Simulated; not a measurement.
# SnS4Cu2Hg, a composed functional: a self-consistent calculation at fixed positions

Program: an electronic-structure code (development build), plane waves with its own PAW datasets. The cell is a known structure type with other elements put in, at an estimated volume. It was generated, and needn't be a real material.

## Input

Lengths are in Å, energies in eV and positions fractional. Keys for the starting density, mixing and convergence are left out.

```yaml
crystal:
  lattice:
    - [0.0, 5.653891, 0.0]
    - [5.653891, 0.0, 0.0]
    - [2.826945, 2.826945, -5.537637]
  atoms:
    - { symbol: Sn, position: [0.5, 0.5, 0.0] }
    - { symbol: S, position: [0.3973, 0.3973, 0.7236] }
    - { symbol: S, position: [0.6027, 0.1209, 0.2764] }
    - { symbol: S, position: [0.8791, 0.8791, 0.7236] }
    - { symbol: S, position: [0.1209, 0.6027, 0.2764] }
    - { symbol: Cu, position: [0.75, 0.25, 0.5] }
    - { symbol: Cu, position: [0.25, 0.75, 0.5] }
    - { symbol: Hg, position: [0.0, 0.0, 0.0] }
kpoints:
  mp_grid: { grid: [2, 2, 2], shift: [0, 0, 0] }
magnetization:
  spin_polarized: false
scf:
  occupations: { method: gaussian, width: 0.1331 }
hamiltonian:
  pseudopotentials: { kind: paw }
  xc: { exchange: pbe, correlation: pbe, exx: { coeff: 0.238 } }
basis:
  ecutwfc: 420
```

## Result

The hybrid ran on the mesh above. Its free energy and density were then corrected to a 4×4×3 mesh, by adding the change that a PBE run showed between the two meshes.

- Free energy: -36703.7234 eV per cell, -4587.9654 eV per atom (its zero depends on the PAW datasets)
- Valence electrons: 96
- k-points at the start of the run: 4
- Spin: not polarised

Electrons near each atom are the smooth valence density's integral over a sphere (radii in Å: Sn 1.40, S 1.32, Cu 1.40, Hg 1.40). The spheres may overlap, only waves up to 11 Å⁻¹ are summed, and the values aren't ionic charges.

| Atom | Electrons |
|---|---|
| Sn 1 | 12.23 |
| S 2 | 5.39 |
| S 3 | 5.39 |
| S 4 | 5.39 |
| S 5 | 5.39 |
| Cu 6 | 18.60 |
| Cu 7 | 18.60 |
| Hg 8 | 18.54 |

Long-wave Fourier components of the smooth valence density, as its integral over the cell times exp(-iG·r), in electrons:

| h k l | d, Å | Re | Im |
|---|---|---|---|
| 0 0 1 | 5.538 | -9.40 | 0.00 |
| 0 1 0 | 5.036 | 4.91 | 0.00 |
| 1 0 0 | 5.036 | 4.91 | 0.00 |
| 0 1 1 | 5.036 | 4.91 | 0.00 |
| 1 0 1 | 5.036 | 4.91 | 0.00 |
| 1 1 1 | 3.998 | -7.59 | 0.00 |
| 1 -1 0 | 3.998 | -7.59 | 0.00 |
| 1 1 0 | 3.241 | 52.1 | 11.7 |
| 1 1 2 | 3.241 | 52.1 | -11.7 |
| 1 -1 1 | 3.241 | 52.1 | 11.7 |
| 1 -1 -1 | 3.241 | 52.1 | -11.7 |
| 0 1 2 | 3.091 | 5.14 | 0.00 |
| 0 1 -1 | 3.091 | 5.14 | 0.00 |
| 1 0 2 | 3.091 | 5.14 | 0.00 |

This state isn't known to be the ground state.
